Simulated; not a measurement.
# Li4Zn2Sn2S8, r2SCAN: a self-consistent calculation at fixed positions

Program: an electronic-structure code (development build), plane waves with its own PAW datasets. The cell is a known structure type with other elements put in, then strained and with its atoms displaced. It was generated, and needn't be a real material.

## Input

Lengths are in Å, energies in eV and positions fractional. Keys for the starting density, mixing and convergence are left out.

```yaml
crystal:
  lattice:
    - [6.461798, -0.035811, -0.012444]
    - [-0.037662, 6.760397, 0.07767]
    - [-0.022512, 0.091995, 7.910921]
  atoms:
    - { symbol: Li, position: [0.362414, 0.168512, 0.345213] }
    - { symbol: Li, position: [0.888449, 0.840795, 0.852006] }
    - { symbol: Li, position: [0.372155, 0.689894, 0.102915] }
    - { symbol: Li, position: [0.86117, 0.36306, 0.607355] }
    - { symbol: Zn, position: [0.37985, 0.674322, 0.628467] }
    - { symbol: Zn, position: [0.844858, 0.322924, 0.0943] }
    - { symbol: Sn, position: [0.850895, 0.853835, 0.407641] }
    - { symbol: Sn, position: [0.391037, 0.171758, 0.840565] }
    - { symbol: S, position: [0.491701, 0.783738, 0.366826] }
    - { symbol: S, position: [0.996061, 0.201606, 0.85399] }
    - { symbol: S, position: [0.479417, 0.35846, 0.615076] }
    - { symbol: S, position: [0.983231, 0.668344, 0.110437] }
    - { symbol: S, position: [0.48081, 0.835145, 0.851939] }
    - { symbol: S, position: [0.015647, 0.185825, 0.35711] }
    - { symbol: S, position: [0.988014, 0.670375, 0.610237] }
    - { symbol: S, position: [0.492425, 0.315161, 0.125033] }
kpoints:
  mp_grid: { grid: [3, 3, 3], shift: [0.5, 0.5, 0.5] }
magnetization:
  spin_polarized: false
scf:
  occupations: { method: fermi_dirac }
  lower_state_search: "off"
hamiltonian:
  pseudopotentials: { kind: paw }
  xc: r2scan
basis:
  ecutwfc: 500
```

## Result

- Free energy: -26810.1450 eV per cell, -1675.6341 eV per atom (its zero depends on the PAW datasets)
- Energy extrapolated to zero smearing: -26810.1450 eV per cell
- Valence electrons: 112
- k-points at the start of the run: 14
- Spin: not polarised

Electrons near each atom are the smooth valence density's integral over a sphere (radii in Å: Li 1.40, Zn 1.40, Sn 1.40, S 1.32). The spheres may overlap, only waves up to 11 Å⁻¹ are summed, and the values aren't ionic charges.

| Atom | Electrons |
|---|---|
| Li 1 | 3.04 |
| Li 2 | 2.81 |
| Li 3 | 2.87 |
| Li 4 | 2.98 |
| Zn 5 | 11.55 |
| Zn 6 | 11.29 |
| Sn 7 | 12.35 |
| Sn 8 | 12.37 |
| S 9 | 5.41 |
| S 10 | 5.36 |
| S 11 | 5.53 |
| S 12 | 5.25 |
| S 13 | 5.49 |
| S 14 | 5.32 |
| S 15 | 5.56 |
| S 16 | 5.37 |

Long-wave Fourier components of the smooth valence density, as the integral over the cell of the density times exp(-iG·r), in electrons:

| h k l | d, Å | Re | Im |
|---|---|---|---|
| 0 0 1 | 7.909 | -2.64 | 5.52 |
| 0 1 0 | 6.759 | 0.20 | -0.64 |
| 1 0 0 | 6.461 | -3.52 | 2.23 |
| 0 1 1 | 5.198 | -1.23 | -22.4 |
| 0 1 -1 | 5.081 | -1.57 | -21.8 |
| 1 0 -1 | 5.015 | -16.0 | 15.2 |
| 1 0 1 | 4.993 | 15.7 | -14.1 |
| 1 -1 0 | 4.696 | 0.82 | 0.72 |
| 1 1 0 | 4.645 | 0.69 | 0.16 |
| 1 -1 -1 | 4.073 | -15.3 | -8.10 |
| 1 1 1 | 4.027 | -4.13 | -9.84 |
| 1 -1 1 | 4.004 | -11.9 | -10.6 |
| 1 1 -1 | 3.983 | -3.22 | -5.91 |
| 0 0 2 | 3.955 | 1.18 | -0.98 |

This state isn't known to be the ground state.
